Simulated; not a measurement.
# La2Co2O3Se2, r2SCAN: a self-consistent calculation at fixed positions

Program: an electronic-structure code (development build), plane waves with its own PAW datasets. The cell is strained, with displaced atoms. It was generated, and needn't be a real material.

## Input

Lengths are in Å, energies in eV and positions fractional. Keys for the starting density, mixing and convergence are left out.

```yaml
crystal:
  lattice:
    - [0.043964, 4.218406, -0.002223]
    - [4.011773, 0.043964, 0.050735]
    - [1.913028, 2.136217, -9.402994]
  atoms:
    - { symbol: La, position: [0.718201, 0.696992, 0.650184] }
    - { symbol: La, position: [0.297148, 0.300739, 0.377149] }
    - { symbol: Co, position: [0.077363, 0.47909, 0.982698] }
    - { symbol: Co, position: [0.461018, 0.981933, 0.961656] }
    - { symbol: O, position: [0.289857, 0.711564, 0.506677] }
    - { symbol: O, position: [0.727867, 0.240884, 0.510589] }
    - { symbol: O, position: [0.502481, 0.531388, 0.006822] }
    - { symbol: Se, position: [0.101555, 0.111572, 0.797283] }
    - { symbol: Se, position: [0.890986, 0.949487, 0.231572] }
kpoints:
  mp_grid: { grid: [5, 5, 2], shift: [0.5, 0.0, 0.0] }
magnetization:
  spin_polarized: false
scf:
  occupations: { method: gaussian, width: 0.059 }
  lower_state_search: "off"
hamiltonian:
  pseudopotentials: { kind: paw }
  xc: r2scan
basis:
  ecutwfc: 500
```

## Result

- Free energy: -35461.7086 eV per cell, -3940.1898 eV per atom (its zero depends on the PAW datasets)
- Energy extrapolated to zero smearing: -35461.7054 eV per cell
- Valence electrons: 106
- k-points at the start of the run: 26
- Spin: not polarised

Electrons near each atom are the smooth valence density's integral over a sphere (radii in Å: La 1.40, Co 1.39, O 0.95, Se 1.40). The spheres may overlap, only waves up to 11 Å⁻¹ are summed, and the values aren't ionic charges.

| Atom | Electrons |
|---|---|
| La 1 | 8.19 |
| La 2 | 8.23 |
| Co 3 | 16.48 |
| Co 4 | 16.75 |
| O 5 | 5.71 |
| O 6 | 5.70 |
| O 7 | 5.64 |
| Se 8 | 15.11 |
| Se 9 | 14.98 |

Long-wave Fourier components of the smooth valence density, as its integral over the cell times exp(-iG·r), in electrons:

| h k l | d, Å | Re | Im |
|---|---|---|---|
| 0 0 1 | 9.425 | 19.8 | 6.49 |
| 0 0 2 | 4.713 | 17.5 | 13.2 |
| 1 0 1 | 4.117 | 10.1 | -12.2 |
| 1 0 0 | 4.115 | 8.90 | -9.33 |
| 0 1 0 | 3.942 | 12.1 | -3.64 |
| 0 1 1 | 3.903 | 5.72 | -1.33 |
| 1 0 2 | 3.504 | -4.93 | -12.2 |
| 1 0 -1 | 3.499 | -6.51 | -8.52 |
| 0 1 -1 | 3.419 | -1.96 | 0.50 |
| 0 1 2 | 3.343 | -11.1 | 7.77 |
| 0 0 3 | 3.142 | 11.3 | 15.3 |
| 1 1 1 | 2.938 | 0.66 | -11.9 |
| 1 -1 0 | 2.876 | 1.54 | 12.1 |
| 1 1 0 | 2.818 | -7.93 | -1.25 |

This state isn't known to be the ground state.
